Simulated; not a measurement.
# F6AgSn, PBE: a self-consistent calculation at fixed positions

Program: an electronic-structure code (development build), plane waves with its own PAW datasets. The cell is disordered. It was generated, and needn't be a real material.

## Input

Lengths are in Å, energies in eV and positions fractional. Keys for the starting density, mixing and convergence are left out.

```yaml
crystal:
  lattice:
    - [4.763805, -0.399495, 1.135634]
    - [-1.332236, 5.205961, -0.392168]
    - [0.107161, -1.485432, 5.010441]
  atoms:
    - { symbol: F, position: [0.11518, 0.89927, 0.966239] }
    - { symbol: F, position: [0.954153, 0.504085, 0.97146] }
    - { symbol: F, position: [0.49749, 0.155532, 0.849185] }
    - { symbol: F, position: [0.173535, 0.255098, 0.319107] }
    - { symbol: F, position: [0.8243, 0.166637, 0.100903] }
    - { symbol: F, position: [0.818928, 0.926015, 0.320233] }
    - { symbol: Ag, position: [0.591561, 0.645723, 0.768624] }
    - { symbol: Sn, position: [0.250577, 0.813305, 0.412857] }
kpoints:
  mp_grid: { grid: [4, 4, 4], shift: [0.0, 0.5, 0.5] }
magnetization:
  spin_polarized: false
scf:
  occupations: { method: fermi_dirac }
  lower_state_search: "off"
hamiltonian:
  pseudopotentials: { kind: paw }
  xc: pbe
basis:
  ecutwfc: 420
```

## Result

- Free energy: -18451.5201 eV per cell, -2306.4400 eV per atom (its zero depends on the PAW datasets)
- Energy extrapolated to zero smearing: -18451.4081 eV per cell
- Valence electrons: 75
- k-points at the start of the run: 32
- Spin: not polarised

Electrons near each atom are the smooth valence density's integral over a sphere (radii in Å: F 0.96, Ag 1.40, Sn 1.40). The spheres may overlap, only waves up to 11 Å⁻¹ are summed, and the values aren't ionic charges.

| Atom | Electrons |
|---|---|
| F 1 | 6.49 |
| F 2 | 6.46 |
| F 3 | 6.50 |
| F 4 | 6.52 |
| F 5 | 6.43 |
| F 6 | 6.54 |
| Ag 7 | 17.64 |
| Sn 8 | 11.70 |

Long-wave Fourier components of the smooth valence density, as its integral over the cell times exp(-iG·r), in electrons:

| h k l | d, Å | Re | Im |
|---|---|---|---|
| 0 1 0 | 4.863 | 5.45 | 11.9 |
| 0 0 1 | 4.829 | 8.61 | 2.54 |
| 1 0 0 | 4.564 | -0.32 | 1.32 |
| 0 1 -1 | 4.058 | 6.53 | 6.27 |
| 1 -1 0 | 3.890 | 3.84 | 0.22 |
| 1 -1 1 | 3.797 | 3.83 | 1.90 |
| 1 0 1 | 3.634 | -3.75 | -10.2 |
| 1 0 -1 | 3.071 | 12.2 | 28.6 |
| 0 1 1 | 3.020 | -11.4 | -19.6 |
| 1 1 0 | 2.955 | 5.55 | -9.58 |
| 1 -2 1 | 2.603 | 25.0 | -11.4 |
| 1 1 -1 | 2.599 | -10.6 | 4.03 |
| 1 -1 -1 | 2.594 | -10.7 | -10.3 |
| 1 -1 2 | 2.512 | -13.9 | -9.48 |

This state isn't known to be the ground state.
